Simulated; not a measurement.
# Se8Cl8Hg12, r2SCAN: a self-consistent calculation at fixed positions

Program: an electronic-structure code (development build), plane waves with its own PAW datasets. The cell is strained, with displaced atoms. It was generated, and needn't be a real material.

## Input

Lengths are in Å, energies in eV and positions fractional. Keys for the starting density, mixing and convergence are left out.

```yaml
crystal:
  lattice:
    - [0.139287, 8.886768, 8.809272]
    - [4.610106, -4.579117, 4.610011]
    - [4.526963, 4.607188, -4.498797]
  atoms:
    - { symbol: Se, position: [0.288757, 0.249461, 0.28352] }
    - { symbol: Se, position: [0.78343, 0.757566, 0.752615] }
    - { symbol: Se, position: [0.2598, 0.723544, 0.678634] }
    - { symbol: Se, position: [0.768682, 0.238069, 0.197737] }
    - { symbol: Se, position: [0.484639, 0.995796, 0.512248] }
    - { symbol: Se, position: [0.971966, 0.502495, 0.983239] }
    - { symbol: Se, position: [0.983045, 0.002917, 0.491328] }
    - { symbol: Se, position: [0.495611, 0.429107, 0.958725] }
    - { symbol: Cl, position: [0.023643, 0.002356, 0.044832] }
    - { symbol: Cl, position: [0.513711, 0.495615, 0.562939] }
    - { symbol: Cl, position: [0.241652, 0.756266, 0.254253] }
    - { symbol: Cl, position: [0.752213, 0.257798, 0.738143] }
    - { symbol: Cl, position: [0.2294, 0.257014, 0.776299] }
    - { symbol: Cl, position: [0.731717, 0.757094, 0.251398] }
    - { symbol: Cl, position: [0.009321, 0.489443, 0.490939] }
    - { symbol: Cl, position: [0.488752, 0.966228, 0.003264] }
    - { symbol: Hg, position: [0.123934, 0.398355, 0.1916] }
    - { symbol: Hg, position: [0.636258, 0.919129, 0.656214] }
    - { symbol: Hg, position: [0.366414, 0.560885, 0.82841] }
    - { symbol: Hg, position: [0.876023, 0.075188, 0.337899] }
    - { symbol: Hg, position: [0.17042, 0.108367, 0.435771] }
    - { symbol: Hg, position: [0.658483, 0.626048, 0.912744] }
    - { symbol: Hg, position: [0.111775, 0.661997, 0.843051] }
    - { symbol: Hg, position: [0.612791, 0.151751, 0.322866] }
    - { symbol: Hg, position: [0.271579, 0.030542, 0.975082] }
    - { symbol: Hg, position: [0.779977, 0.526512, 0.521654] }
    - { symbol: Hg, position: [0.468077, 0.715155, 0.278305] }
    - { symbol: Hg, position: [0.995711, 0.238213, 0.768833] }
kpoints:
  mp_grid: { grid: [2, 3, 3], shift: [0.5, 0.5, 0.5] }
magnetization:
  spin_polarized: false
scf:
  occupations: { method: fermi_dirac }
  lower_state_search: "off"
hamiltonian:
  pseudopotentials: { kind: paw }
  xc: r2scan
basis:
  ecutwfc: 500
```

## Result

- Free energy: -218435.6747 eV per cell, -7801.2741 eV per atom (its zero depends on the PAW datasets)
- Energy extrapolated to zero smearing: -218435.6747 eV per cell
- Valence electrons: 424
- k-points at the start of the run: 9
- Spin: not polarised

Electrons near each atom are the smooth valence density's integral over a sphere (radii in Å: Se 1.40, Cl 1.28, Hg 1.40). The spheres may overlap, only waves up to 11 Å⁻¹ are summed, and the values aren't ionic charges.

| Atom | Electrons |
|---|---|
| Se 1 | 15.11 |
| Se 2 | 15.60 |
| Se 3 | 15.12 |
| Se 4 | 15.16 |
| Se 5 | 15.13 |
| Se 6 | 15.20 |
| Se 7 | 15.94 |
| Se 8 | 15.04 |
| Cl 9 | 6.20 |
| Cl 10 | 6.21 |
| Cl 11 | 6.18 |
| Cl 12 | 6.20 |
| Cl 13 | 6.23 |
| Cl 14 | 6.19 |
| Cl 15 | 6.22 |
| Cl 16 | 6.19 |
| Hg 17 | 18.45 |
| Hg 18 | 18.61 |
| Hg 19 | 18.74 |
| Hg 20 | 19.13 |
| Hg 21 | 18.65 |
| Hg 22 | 18.56 |
| Hg 23 | 18.62 |
| Hg 24 | 18.54 |
| Hg 25 | 18.51 |
| Hg 26 | 18.80 |
| Hg 27 | 18.53 |
| Hg 28 | 18.87 |

Long-wave Fourier components of the smooth valence density, as its integral over the cell times exp(-iG·r), in electrons:

| h k l | d, Å | Re | Im |
|---|---|---|---|
| 1 0 0 | 12.510 | 2.75 | -2.70 |
| 0 1 0 | 7.508 | 0.87 | -7.71 |
| 0 0 1 | 7.417 | -9.24 | 10.7 |
| 1 1 0 | 6.475 | -7.21 | -37.7 |
| 0 1 -1 | 6.468 | 2.35 | 47.9 |
| 1 0 1 | 6.445 | -3.13 | -25.7 |
| 1 -1 0 | 6.401 | 5.52 | 41.9 |
| 1 0 -1 | 6.316 | -3.11 | -33.7 |
| 2 0 0 | 6.255 | -12.5 | -23.4 |
| 1 -1 1 | 5.766 | 6.22 | -5.17 |
| 1 1 -1 | 5.725 | -2.02 | 7.36 |
| 2 1 0 | 4.837 | -3.68 | -12.0 |
| 2 0 1 | 4.837 | 8.53 | -4.50 |
| 2 -1 0 | 4.776 | -2.44 | 3.00 |

This state isn't known to be the ground state.
